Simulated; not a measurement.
# K2NaBr6Mo, a composed functional: a self-consistent calculation at fixed positions

Program: an electronic-structure code (development build), plane waves with its own PAW datasets. The cell is a known structure type with other elements put in, at an estimated volume. It was generated, and needn't be a real material.

## Input

Lengths are in Å, energies in eV and positions fractional. Keys for the starting density, mixing and convergence are left out.

```yaml
crystal:
  lattice:
    - [0.0, 5.05450272, 5.05450272]
    - [5.05450272, 0.0, 5.05450272]
    - [5.05450272, 5.05450272, 0.0]
  atoms:
    - { symbol: K, position: [0.25, 0.25, 0.25] }
    - { symbol: K, position: [0.75, 0.75, 0.75] }
    - { symbol: Na, position: [0.5, 0.5, 0.5] }
    - { symbol: Br, position: [0.76, 0.24, 0.24] }
    - { symbol: Br, position: [0.24, 0.76, 0.24] }
    - { symbol: Br, position: [0.24, 0.76, 0.76] }
    - { symbol: Br, position: [0.76, 0.24, 0.76] }
    - { symbol: Br, position: [0.24, 0.24, 0.76] }
    - { symbol: Br, position: [0.76, 0.76, 0.24] }
    - { symbol: Mo, position: [0.0, 0.0, 0.0] }
kpoints:
  mp_grid: { grid: [3, 3, 3], shift: [0.0, 0.0, 0.0] }
magnetization:
  spin_polarized: false
scf:
  occupations: { method: fermi_dirac }
  lower_state_search: "off"
hamiltonian:
  pseudopotentials: { kind: paw }
  xc:
    exchange: { pbe: { weight: 1.0, kappa: 1.194, mu: 0.2391 } }
    correlation: { pbe: { weight: 1.0, beta: 0.0887 } }
basis:
  ecutwfc: 420
```

## Result

- Free energy: -26310.9075 eV per cell, -2631.0908 eV per atom (its zero depends on the PAW datasets)
- Energy extrapolated to zero smearing: -26310.7850 eV per cell
- Valence electrons: 83
- k-points at the start of the run: 4
- Spin: not polarised

Electrons near each atom are the smooth valence density's integral over a sphere (radii in Å: K 1.40, Na 1.40, Br 1.40, Mo 1.40). The spheres may overlap, only waves up to 11 Å⁻¹ are summed, and the values aren't ionic charges.

| Atom | Electrons |
|---|---|
| K 1 | 7.80 |
| K 2 | 7.80 |
| Na 3 | 8.55 |
| Br 4 | 6.26 |
| Br 5 | 6.26 |
| Br 6 | 6.26 |
| Br 7 | 6.26 |
| Br 8 | 6.26 |
| Br 9 | 6.26 |
| Mo 10 | 12.98 |

Long-wave Fourier components of the smooth valence density, as its integral over the cell times exp(-iG·r), in electrons:

| h k l | d, Å | Re | Im |
|---|---|---|---|
| 0 0 1 | 5.836 | 5.75 | 0.00 |
| 0 1 0 | 5.836 | 5.75 | 0.00 |
| 1 0 0 | 5.836 | 5.75 | 0.00 |
| 1 1 1 | 5.836 | 5.75 | 0.00 |
| 0 1 1 | 5.054 | 15.3 | 0.00 |
| 1 0 1 | 5.054 | 15.3 | 0.00 |
| 1 1 0 | 5.054 | 15.3 | 0.00 |
| 1 2 1 | 3.574 | 20.1 | 0.00 |
| 2 1 1 | 3.574 | 20.1 | 0.00 |
| 0 1 -1 | 3.574 | 20.1 | 0.00 |
| 1 0 -1 | 3.574 | 20.1 | 0.00 |
| 1 1 2 | 3.574 | 20.1 | 0.00 |
| 1 -1 0 | 3.574 | 20.1 | 0.00 |
| 0 1 2 | 3.048 | 0.82 | 0.00 |

This state isn't known to be the ground state.
